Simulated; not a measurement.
# Li, a composed functional: a self-consistent calculation at fixed positions

Program: an electronic-structure code (development build), plane waves with its own PAW datasets. The system is an isolated atom, molecule or cluster in a periodic box.

## Input

Lengths are in Å, energies in eV and positions fractional. Keys for the starting density, mixing and convergence are left out.

```yaml
crystal:
  lattice:
    - [9.289609, 0.0, 0.0]
    - [0.0, 10.944451, 0.0]
    - [0.0, 0.0, 10.177602]
  atoms:
    - { symbol: Li, position: [0.896146, 0.846319, 0.03783] }
kpoints:
  mp_grid: { grid: [1, 1, 1], shift: [0.0, 0.0, 0.0] }
magnetization:
  spin_polarized: false
scf:
  occupations: { method: gaussian, width: 0.0844 }
  lower_state_search: "off"
hamiltonian:
  pseudopotentials: { kind: paw }
  xc: { exchange: rpbe, correlation: pbe }
basis:
  ecutwfc: 420
```

## Result

- Free energy: -203.7260 eV per cell, -203.7260 eV per atom (its zero depends on the PAW datasets)
- Energy extrapolated to zero smearing: -203.7022 eV per cell
- Valence electrons: 3
- k-points at the start of the run: 1
- Spin: not polarised

Electrons near each atom are the smooth valence density's integral over a sphere (radii in Å: Li 1.40). The spheres may overlap, only waves up to 11 Å⁻¹ are summed, and the values aren't ionic charges.

| Atom | Electrons |
|---|---|
| Li 1 | 2.20 |

Long-wave Fourier components of the smooth valence density, as its integral over the cell times exp(-iG·r), in electrons:

| h k l | d, Å | Re | Im |
|---|---|---|---|
| 0 1 0 | 10.944 | 1.55 | 2.25 |
| 0 0 1 | 10.178 | 2.62 | -0.63 |
| 1 0 0 | 9.290 | 2.09 | 1.60 |
| 0 1 1 | 7.453 | 1.87 | 1.66 |
| 0 1 -1 | 7.453 | 0.90 | 2.34 |
| 1 1 0 | 7.082 | -0.12 | 2.46 |
| 1 -1 0 | 7.082 | 2.34 | -0.76 |
| 1 0 1 | 6.861 | 2.23 | 0.98 |
| 1 0 -1 | 6.861 | 1.53 | 1.89 |
| 1 1 1 | 5.813 | 0.44 | 2.26 |
| 1 1 -1 | 5.813 | -0.65 | 2.21 |
| 1 -1 1 | 5.813 | 1.96 | -1.21 |
| 1 -1 -1 | 5.813 | 2.30 | -0.17 |
| 0 2 0 | 5.472 | -0.80 | 2.12 |

This state isn't known to be the ground state.
